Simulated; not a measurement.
# GdSi2Ru3, PBE: a self-consistent calculation at fixed positions

Program: an electronic-structure code (development build), plane waves with its own PAW datasets. The cell is a known structure type with other elements put in, then strained and with its atoms displaced. It was generated, and needn't be a real material.

## Input

Lengths are in Å, energies in eV and positions fractional. Keys for the starting density, mixing and convergence are left out.

```yaml
crystal:
  lattice:
    - [5.620692, -0.112984, 0.131423]
    - [-2.908193, 5.118194, -0.104813]
    - [0.072351, -0.024857, 3.126076]
  atoms:
    - { symbol: Gd, position: [0.005451, 0.050154, 0.025222] }
    - { symbol: Si, position: [0.298198, 0.694438, 0.050467] }
    - { symbol: Si, position: [0.64218, 0.31308, 0.997233] }
    - { symbol: Ru, position: [0.469949, 0.980755, 0.503136] }
    - { symbol: Ru, position: [0.501554, 0.498053, 0.475496] }
    - { symbol: Ru, position: [0.991516, 0.500427, 0.454657] }
kpoints:
  mp_grid: { grid: [4, 4, 6], shift: [0.5, 0.0, 0.5] }
magnetization:
  spin_polarized: false
scf:
  occupations: { method: fermi_dirac }
  lower_state_search: "off"
hamiltonian:
  pseudopotentials: { kind: paw }
  xc: pbe
basis:
  ecutwfc: 420
```

## Result

- Free energy: -28233.1200 eV per cell, -4705.5200 eV per atom (its zero depends on the PAW datasets)
- Energy extrapolated to zero smearing: -28232.6936 eV per cell
- Valence electrons: 74
- k-points at the start of the run: 48
- Spin: not polarised

Electrons near each atom are the smooth valence density's integral over a sphere (radii in Å: Gd 1.40, Si 1.40, Ru 1.40). The spheres may overlap, only waves up to 11 Å⁻¹ are summed, and the values aren't ionic charges.

| Atom | Electrons |
|---|---|
| Gd 1 | 15.92 |
| Si 2 | 5.66 |
| Si 3 | 4.79 |
| Ru 4 | 15.96 |
| Ru 5 | 15.53 |
| Ru 6 | 15.98 |

Long-wave Fourier components of the smooth valence density, as its integral over the cell times exp(-iG·r), in electrons:

| h k l | d, Å | Re | Im |
|---|---|---|---|
| 0 1 0 | 5.058 | -1.53 | -2.97 |
| 1 -1 0 | 4.991 | -2.58 | 1.36 |
| 1 0 0 | 4.829 | -0.93 | -2.58 |
| 0 0 1 | 3.123 | -16.5 | -6.42 |
| 1 -2 0 | 2.942 | 0.82 | 7.77 |
| 1 1 0 | 2.842 | 2.31 | -6.38 |
| 2 -1 0 | 2.807 | 1.74 | 4.78 |
| 1 -1 1 | 2.707 | 17.1 | 3.41 |
| 0 1 -1 | 2.675 | 16.8 | -6.56 |
| 1 0 1 | 2.663 | 17.1 | -1.99 |
| 0 1 1 | 2.641 | 16.1 | -1.20 |
| 1 -1 -1 | 2.592 | 15.6 | 3.73 |
| 1 0 -1 | 2.584 | 17.0 | 3.31 |
| 0 2 0 | 2.529 | 30.3 | -3.02 |

This state isn't known to be the ground state.
